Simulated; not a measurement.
# Bi2Ag2K4, PBE: a self-consistent calculation at fixed positions

Program: an electronic-structure code (development build), plane waves with its own PAW datasets. The cell is strained, with displaced atoms. It was generated, and needn't be a real material.

## Input

Lengths are in Å, energies in eV and positions fractional. Keys for the starting density, mixing and convergence are left out.

```yaml
crystal:
  lattice:
    - [5.362942, 4.298807, -0.009085]
    - [5.419257, -4.369771, 0.017926]
    - [-0.005299, 0.020403, -6.610369]
  atoms:
    - { symbol: Bi, position: [0.207669, 0.811916, 0.727195] }
    - { symbol: Bi, position: [0.780912, 0.233347, 0.259905] }
    - { symbol: Ag, position: [0.510918, 0.526484, 0.032989] }
    - { symbol: Ag, position: [0.501397, 0.519142, 0.49975] }
    - { symbol: K, position: [0.693127, 0.977787, 0.744227] }
    - { symbol: K, position: [0.307622, 0.024181, 0.242108] }
    - { symbol: K, position: [0.936737, 0.697094, 0.243199] }
    - { symbol: K, position: [0.030765, 0.307619, 0.736091] }
kpoints:
  mp_grid: { grid: [3, 3, 3], shift: [0.5, 0.5, 0.5] }
magnetization:
  spin_polarized: false
scf:
  occupations: { method: fermi_dirac }
  lower_state_search: "off"
hamiltonian:
  pseudopotentials: { kind: paw }
  xc: pbe
basis:
  ecutwfc: 420
```

## Result

- Free energy: -46127.6616 eV per cell, -5765.9577 eV per atom (its zero depends on the PAW datasets)
- Energy extrapolated to zero smearing: -46127.6609 eV per cell
- Valence electrons: 104
- k-points at the start of the run: 14
- Spin: not polarised

Electrons near each atom are the smooth valence density's integral over a sphere (radii in Å: Bi 1.40, Ag 1.40, K 1.40). The spheres may overlap, only waves up to 11 Å⁻¹ are summed, and the values aren't ionic charges.

| Atom | Electrons |
|---|---|
| Bi 1 | 12.87 |
| Bi 2 | 12.89 |
| Ag 3 | 17.90 |
| Ag 4 | 17.93 |
| K 5 | 7.83 |
| K 6 | 7.82 |
| K 7 | 7.82 |
| K 8 | 7.83 |

Long-wave Fourier components of the smooth valence density, as the integral over the cell of the density times exp(-iG·r), in electrons:

| h k l | d, Å | Re | Im |
|---|---|---|---|
| 0 1 0 | 6.799 | -18.1 | 4.07 |
| 1 0 0 | 6.713 | -19.6 | 3.04 |
| 0 0 1 | 6.610 | -3.30 | -3.70 |
| 1 1 0 | 5.391 | 41.4 | -9.30 |
| 0 1 -1 | 4.753 | 10.6 | -5.60 |
| 0 1 1 | 4.726 | -10.6 | 6.82 |
| 1 0 1 | 4.719 | 13.1 | 5.98 |
| 1 0 -1 | 4.701 | -14.1 | -2.99 |
| 1 -1 0 | 4.334 | 8.16 | -0.31 |
| 1 1 -1 | 4.181 | -1.28 | 1.14 |
| 1 1 1 | 4.175 | -4.06 | -3.27 |
| 1 -1 1 | 3.635 | -12.6 | -3.54 |
| 1 -1 -1 | 3.614 | 15.5 | 1.90 |
| 0 2 0 | 3.400 | 13.4 | -3.24 |

This state isn't known to be the ground state.
